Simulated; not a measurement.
# Dy3Ga3Au3, PBE: a self-consistent calculation at fixed positions

Program: an electronic-structure code (development build), plane waves with its own PAW datasets. The cell is a known structure type with other elements put in, then strained and with its atoms displaced. It was generated, and needn't be a real material.

## Input

Lengths are in Å, energies in eV and positions fractional. Keys for the starting density, mixing and convergence are left out.

```yaml
crystal:
  lattice:
    - [6.728108, 0.11398, -0.150674]
    - [-3.265345, 6.101055, -0.156709]
    - [-0.090136, -0.160288, 4.210397]
  atoms:
    - { symbol: Dy, position: [0.580249, 0.992668, 0.510391] }
    - { symbol: Dy, position: [0.440945, 0.442301, 0.480939] }
    - { symbol: Dy, position: [0.978113, 0.563077, 0.495941] }
    - { symbol: Ga, position: [0.259055, 0.018491, 0.000704] }
    - { symbol: Ga, position: [0.754336, 0.753226, 0.001854] }
    - { symbol: Ga, position: [0.008743, 0.244186, 0.003945] }
    - { symbol: Au, position: [0.32572, 0.660429, 0.008053] }
    - { symbol: Au, position: [0.661924, 0.330056, 0.002986] }
    - { symbol: Au, position: [0.999854, 0.001143, 0.499412] }
kpoints:
  mp_grid: { grid: [3, 3, 4], shift: [0.5, 0.0, 0.0] }
magnetization:
  spin_polarized: false
scf:
  occupations: { method: fermi_dirac }
  lower_state_search: "off"
hamiltonian:
  pseudopotentials: { kind: paw }
  xc: pbe
basis:
  ecutwfc: 420
```

## Result

- Free energy: -82608.2168 eV per cell, -9178.6908 eV per atom (its zero depends on the PAW datasets)
- Energy extrapolated to zero smearing: -82607.1024 eV per cell
- Valence electrons: 156
- k-points at the start of the run: 19
- Spin: not polarised

Electrons near each atom are the smooth valence density's integral over a sphere (radii in Å: Dy 1.40, Ga 1.40, Au 1.40). The spheres may overlap, only waves up to 11 Å⁻¹ are summed, and the values aren't ionic charges.

| Atom | Electrons |
|---|---|
| Dy 1 | 18.04 |
| Dy 2 | 18.06 |
| Dy 3 | 18.04 |
| Ga 4 | 12.16 |
| Ga 5 | 12.18 |
| Ga 6 | 12.17 |
| Au 7 | 18.07 |
| Au 8 | 18.14 |
| Au 9 | 18.06 |

Long-wave Fourier components of the smooth valence density, as its integral over the cell times exp(-iG·r), in electrons:

| h k l | d, Å | Re | Im |
|---|---|---|---|
| 0 1 0 | 6.143 | -3.01 | -0.62 |
| 1 0 0 | 5.973 | -2.66 | 3.24 |
| 1 -1 0 | 5.822 | 1.03 | 0.27 |
| 0 0 1 | 4.199 | 0.40 | -2.75 |
| 0 1 -1 | 3.593 | -4.23 | -5.85 |
| 1 0 -1 | 3.560 | -4.12 | -5.29 |
| 1 1 0 | 3.546 | 12.3 | 1.90 |
| 1 -2 0 | 3.451 | 15.1 | 5.29 |
| 1 -1 -1 | 3.407 | -4.79 | 1.22 |
| 1 -1 1 | 3.404 | -4.96 | -2.44 |
| 2 -1 0 | 3.361 | 13.8 | -4.97 |
| 0 1 1 | 3.352 | -4.41 | 0.60 |
| 1 0 1 | 3.322 | -6.33 | -4.02 |
| 0 2 0 | 3.071 | 22.5 | -2.71 |

This state isn't known to be the ground state.
